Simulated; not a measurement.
# Os2Yb2P2Se8, r2SCAN: a self-consistent calculation at fixed positions

Program: an electronic-structure code (development build), plane waves with its own PAW datasets. The cell is a known structure type with other elements put in, at an estimated volume. It was generated, and needn't be a real material.

## Input

Lengths are in Å, energies in eV and positions fractional. Keys for the starting density, mixing and convergence are left out.

```yaml
crystal:
  lattice:
    - [-10.281446, 0.0, 0.0]
    - [0.0, -5.07052, 3.160811]
    - [0.0, 5.07052, 3.160811]
  atoms:
    - { symbol: Os, position: [0.5, 0.608, 0.608] }
    - { symbol: Os, position: [0.0, 0.608, 0.608] }
    - { symbol: Yb, position: [0.5, 0.1139, 0.1139] }
    - { symbol: Yb, position: [0.0, 0.1139, 0.1139] }
    - { symbol: P, position: [0.25, 0.4124, 0.8548] }
    - { symbol: P, position: [0.75, 0.8548, 0.4124] }
    - { symbol: Se, position: [0.75, 0.9205, 0.7949] }
    - { symbol: Se, position: [0.25, 0.7949, 0.9205] }
    - { symbol: Se, position: [0.25, 0.4136, 0.2176] }
    - { symbol: Se, position: [0.75, 0.2176, 0.4136] }
    - { symbol: Se, position: [0.5797, 0.6631, 0.2139] }
    - { symbol: Se, position: [0.4203, 0.2139, 0.6631] }
    - { symbol: Se, position: [0.9203, 0.6631, 0.2139] }
    - { symbol: Se, position: [0.0797, 0.2139, 0.6631] }
kpoints:
  mp_grid: { grid: [2, 4, 4], shift: [0.5, 0.5, 0.5] }
magnetization:
  spin_polarized: false
scf:
  occupations: { method: fermi_dirac }
  lower_state_search: standard
hamiltonian:
  pseudopotentials: { kind: paw }
  xc: r2scan
basis:
  ecutwfc: 500
```

## Result

- Free energy: -95749.7341 eV per cell, -6839.2667 eV per atom (its zero depends on the PAW datasets)
- Energy extrapolated to zero smearing: -95749.5017 eV per cell
- Valence electrons: 218
- k-points at the start of the run: 6
- Spin: not polarised

Electrons near each atom are the smooth valence density's integral over a sphere (radii in Å: Os 1.40, Yb 1.40, P 1.39, Se 1.40). The spheres may overlap, only waves up to 11 Å⁻¹ are summed, and the values aren't ionic charges.

| Atom | Electrons |
|---|---|
| Os 1 | 14.50 |
| Os 2 | 14.50 |
| Yb 3 | 22.00 |
| Yb 4 | 22.00 |
| P 5 | 5.43 |
| P 6 | 5.43 |
| Se 7 | 15.13 |
| Se 8 | 15.13 |
| Se 9 | 15.18 |
| Se 10 | 15.18 |
| Se 11 | 15.21 |
| Se 12 | 15.21 |
| Se 13 | 15.21 |
| Se 14 | 15.21 |

Long-wave Fourier components of the smooth valence density, as its integral over the cell times exp(-iG·r), in electrons:

| h k l | d, Å | Re | Im |
|---|---|---|---|
| 0 0 1 | 5.365 | 8.55 | -13.8 |
| 0 1 0 | 5.365 | 8.55 | -13.8 |
| 2 0 0 | 5.141 | 34.8 | 0.00 |
| 0 1 -1 | 5.071 | 36.8 | 0.00 |
| 1 0 1 | 4.756 | 15.0 | -17.3 |
| 1 0 -1 | 4.756 | -15.0 | -17.3 |
| 1 1 0 | 4.756 | -15.0 | 17.3 |
| 1 -1 0 | 4.756 | 15.0 | 17.3 |
| 1 1 -1 | 4.548 | 3.78 | 0.00 |
| 1 -1 1 | 4.548 | -3.78 | 0.00 |
| 2 0 1 | 3.712 | 1.13 | -11.8 |
| 2 0 -1 | 3.712 | 1.13 | 11.8 |
| 2 1 0 | 3.712 | 1.13 | -11.8 |
| 2 -1 0 | 3.712 | 1.13 | 11.8 |

This state isn't known to be the ground state.
